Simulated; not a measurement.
# Rb2PtCl6, a composed functional: a self-consistent calculation at fixed positions

Program: an electronic-structure code (development build), plane waves with its own PAW datasets. The cell is a known structure type with other elements put in, at an estimated volume, with no exact symmetry. It was generated, and needn't be a real material.

## Input

Lengths are in Å, energies in eV and positions fractional. Keys for the starting density, mixing and convergence are left out.

```yaml
crystal:
  lattice:
    - [0.0095613, 4.95406526, 4.94563659]
    - [4.93553873, -0.00587697, 4.96107486]
    - [4.92366578, 4.95762957, 0.00599598]
  atoms:
    - { symbol: Rb, position: [0.249363, 0.240825, 0.241908] }
    - { symbol: Rb, position: [0.744581, 0.740305, 0.751399] }
    - { symbol: Pt, position: [0.995891, 0.996318, 0.000186] }
    - { symbol: Cl, position: [0.747644, 0.233004, 0.254081] }
    - { symbol: Cl, position: [0.249584, 0.768632, 0.240148] }
    - { symbol: Cl, position: [0.251946, 0.732449, 0.758171] }
    - { symbol: Cl, position: [0.766853, 0.235404, 0.749965] }
    - { symbol: Cl, position: [0.231276, 0.237149, 0.768336] }
    - { symbol: Cl, position: [0.769945, 0.75989, 0.219107] }
kpoints:
  mp_grid: { grid: [3, 3, 3], shift: [0.5, 0.5, 0.0] }
magnetization:
  spin_polarized: false
scf:
  occupations: { method: fermi_dirac }
  lower_state_search: "off"
hamiltonian:
  pseudopotentials: { kind: paw }
  xc:
    exchange: { pbe: { weight: 1.0, kappa: 1.261, mu: 0.2351 } }
    correlation: pbe
basis:
  ecutwfc: 420
```

## Result

- Free energy: -25648.1373 eV per cell, -2849.7930 eV per atom (its zero depends on the PAW datasets)
- Energy extrapolated to zero smearing: -25648.1369 eV per cell
- Valence electrons: 78
- k-points at the start of the run: 14
- Spin: not polarised

Electrons near each atom are the smooth valence density's integral over a sphere (radii in Å: Rb 1.40, Pt 1.40, Cl 1.28). The spheres may overlap, only waves up to 11 Å⁻¹ are summed, and the values aren't ionic charges.

| Atom | Electrons |
|---|---|
| Rb 1 | 7.46 |
| Rb 2 | 7.46 |
| Pt 3 | 16.94 |
| Cl 4 | 6.19 |
| Cl 5 | 6.19 |
| Cl 6 | 6.17 |
| Cl 7 | 6.22 |
| Cl 8 | 6.24 |
| Cl 9 | 6.28 |

Long-wave Fourier components of the smooth valence density, as its integral over the cell times exp(-iG·r), in electrons:

| h k l | d, Å | Re | Im |
|---|---|---|---|
| 0 1 0 | 5.722 | 17.3 | 0.36 |
| 1 1 1 | 5.713 | 15.6 | 0.75 |
| 0 0 1 | 5.704 | 18.0 | 0.08 |
| 1 0 0 | 5.699 | 17.0 | 0.31 |
| 1 0 1 | 4.959 | 12.5 | 0.05 |
| 1 1 0 | 4.950 | 12.6 | 0.14 |
| 0 1 1 | 4.925 | 12.4 | -0.76 |
| 0 1 -1 | 3.507 | 13.6 | 2.52 |
| 2 1 1 | 3.500 | 13.4 | 3.06 |
| 1 2 1 | 3.499 | 13.3 | 0.06 |
| 1 -1 0 | 3.495 | 13.5 | 0.77 |
| 1 1 2 | 3.494 | 13.2 | 2.20 |
| 1 0 -1 | 3.484 | 13.6 | -0.36 |
| 1 -1 1 | 2.991 | 10.0 | 0.05 |

This state isn't known to be the ground state.
